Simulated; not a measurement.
# Hg3Ge2S8Ca2, PBE: a self-consistent calculation at fixed positions

Program: an electronic-structure code (development build), plane waves with its own PAW datasets. The cell is a slab in vacuum. It was generated, and needn't be a real material.

## Input

Lengths are in Å, energies in eV and positions fractional. Keys for the starting density, mixing and convergence are left out.

```yaml
crystal:
  lattice:
    - [6.032691, 0.0, 0.0]
    - [1.087031, 11.217436, 0.0]
    - [0.0, 0.0, 20.60576791]
  atoms:
    - { symbol: Hg, position: [0.616719, 0.455583, 0.41250586] }
    - { symbol: Hg, position: [0.110004, 0.274934, 0.52928147] }
    - { symbol: Hg, position: [0.44239, 0.842145, 0.48801253] }
    - { symbol: Ge, position: [0.039848, 0.987415, 0.57268061] }
    - { symbol: Ge, position: [0.507565, 0.441043, 0.57216054] }
    - { symbol: S, position: [0.208472, 0.403173, 0.41977279] }
    - { symbol: S, position: [0.686823, 0.275475, 0.55733902] }
    - { symbol: S, position: [0.192407, 0.801062, 0.56269416] }
    - { symbol: S, position: [0.720148, 0.867267, 0.42068906] }
    - { symbol: S, position: [0.706264, 0.960629, 0.57786661] }
    - { symbol: S, position: [0.567271, 0.571183, 0.49528279] }
    - { symbol: S, position: [0.13787, 0.090852, 0.49294616] }
    - { symbol: S, position: [0.172766, 0.434811, 0.58749414] }
    - { symbol: Ca, position: [0.618417, 0.134387, 0.44837704] }
    - { symbol: Ca, position: [0.040044, 0.630799, 0.47349399] }
kpoints:
  mp_grid: { grid: [3, 2, 1], shift: [0.5, 0.5, 0.0] }
magnetization:
  spin_polarized: false
scf:
  occupations: { method: fermi_dirac }
  lower_state_search: "off"
hamiltonian:
  pseudopotentials: { kind: paw }
  xc: pbe
efield:
  axis: 3
  dipole_correction: true
  amplitude: 0.09
basis:
  ecutwfc: 420
```

## Result

- Free energy: -60882.4138 eV per cell, -4058.8276 eV per atom (its zero depends on the PAW datasets)
- Energy extrapolated to zero smearing: -60882.3223 eV per cell
- Valence electrons: 156
- k-points at the start of the run: 3
- Spin: not polarised

Electrons near each atom are the smooth valence density's integral over a sphere (radii in Å: Hg 1.40, Ge 1.40, S 1.32, Ca 1.40). The spheres may overlap, only waves up to 11 Å⁻¹ are summed, and the values aren't ionic charges.

| Atom | Electrons |
|---|---|
| Hg 1 | 18.76 |
| Hg 2 | 18.94 |
| Hg 3 | 18.90 |
| Ge 4 | 13.45 |
| Ge 5 | 13.54 |
| S 6 | 5.19 |
| S 7 | 5.48 |
| S 8 | 5.52 |
| S 9 | 5.37 |
| S 10 | 5.36 |
| S 11 | 5.65 |
| S 12 | 5.65 |
| S 13 | 5.64 |
| Ca 14 | 8.27 |
| Ca 15 | 8.28 |

Long-wave Fourier components of the smooth valence density, as its integral over the cell times exp(-iG·r), in electrons:

| h k l | d, Å | Re | Im |
|---|---|---|---|
| 0 0 1 | 20.606 | -143 | 3.32 |
| 0 1 0 | 11.217 | -10.3 | -12.8 |
| 0 0 2 | 10.303 | 109 | -6.58 |
| 0 1 1 | 9.852 | 10.9 | 19.4 |
| 0 1 -1 | 9.852 | 4.33 | 2.57 |
| 0 1 2 | 7.588 | -7.46 | -19.8 |
| 0 1 -2 | 7.588 | 5.92 | 7.49 |
| 0 0 3 | 6.869 | -64.3 | 9.38 |
| 1 0 0 | 6.005 | -14.5 | -5.83 |
| 0 1 3 | 5.858 | 2.79 | 13.5 |
| 0 1 -3 | 5.858 | -17.5 | -14.0 |
| 1 0 1 | 5.765 | 22.8 | 18.2 |
| 1 0 -1 | 5.765 | 2.57 | -3.98 |
| 0 2 0 | 5.609 | 16.3 | 36.4 |

This state isn't known to be the ground state.
